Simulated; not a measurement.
# VO3Ba, PBE +U: a self-consistent calculation at fixed positions

Program: an electronic-structure code (development build), plane waves with its own PAW datasets. The cell is a known structure type with other elements put in, at an estimated volume. It was generated, and needn't be a real material.

## Input

Lengths are in Å, energies in eV and positions fractional. Keys for the starting density, mixing and convergence are left out.

```yaml
crystal:
  lattice:
    - [3.92705138, 0.0, 0.0]
    - [0.0, 3.92705138, 0.0]
    - [0.0, 0.0, 3.92705138]
  atoms:
    - { symbol: V, position: [0.0, 0.0, 0.0], spin: 1.0 }
    - { symbol: O, position: [0.5, 0.0, 0.0] }
    - { symbol: O, position: [0.0, 0.5, 0.0] }
    - { symbol: O, position: [0.0, 0.0, 0.5] }
    - { symbol: Ba, position: [0.5, 0.5, 0.5] }
kpoints:
  mp_grid: { grid: [5, 5, 5], shift: [0.0, 0.0, 0.0] }
magnetization:
  spin_polarized: true
scf:
  occupations: { method: fermi_dirac }
hamiltonian:
  pseudopotentials: { kind: paw }
  xc: pbe
  hubbard:
    projectors: all-electron-ortho-atomic
    sites: [{ species: V, l: d, u_eff: 3.54 }]
basis:
  ecutwfc: 420
```

## Result

- Free energy: -10566.6796 eV per cell, -2113.3359 eV per atom (its zero depends on the PAW datasets)
- Energy extrapolated to zero smearing: -10566.6691 eV per cell
- Valence electrons: 41
- k-points at the start of the run: 63 (the crystal's symmetry wasn't imposed)
- Spin: collinear
- Total spin moment of the cell: about 1.0 μB

Electrons near each atom are the smooth valence density's integral over a sphere (radii in Å: V 1.40, O 0.95, Ba 1.40). The spheres may overlap, only waves up to 11 Å⁻¹ are summed, and the values aren't ionic charges. The spin moments are the program's own, from other spheres that don't overlap.

| Atom | Electrons | Spin moment, μB |
|---|---|---|
| V 1 | 13.04 | 0.90 |
| O 2 | 5.73 | -0.05 |
| O 3 | 5.73 | -0.05 |
| O 4 | 5.73 | -0.05 |
| Ba 5 | 7.49 | 0.00 |

Eigenvalues of the Hubbard occupation matrices (spin up; spin down):

- V 1 3d: 0.29 0.29 0.34 0.34 0.94; 0.13 0.17 0.17 0.28 0.28

Long-wave Fourier components of the smooth valence density, as its integral over the cell times exp(-iG·r), in electrons:

| h k l | d, Å | Re | Im |
|---|---|---|---|
| 0 0 1 | 3.927 | 9.50 | 0.00 |
| 0 1 0 | 3.927 | 9.50 | 0.00 |
| 1 0 0 | 3.927 | 9.50 | 0.00 |
| 0 1 1 | 2.777 | 6.31 | 0.00 |
| 0 1 -1 | 2.777 | 6.40 | 0.00 |
| 1 0 1 | 2.777 | 6.31 | 0.00 |
| 1 0 -1 | 2.777 | 6.40 | 0.00 |
| 1 1 0 | 2.777 | 6.31 | 0.00 |
| 1 -1 0 | 2.777 | 6.40 | 0.00 |
| 1 1 1 | 2.267 | -5.95 | 0.00 |
| 1 1 -1 | 2.267 | -5.87 | 0.00 |
| 1 -1 1 | 2.267 | -5.87 | 0.00 |
| 1 -1 -1 | 2.267 | -5.87 | 0.00 |
| 0 0 2 | 1.964 | 15.2 | 0.00 |

This state isn't known to be the ground state.
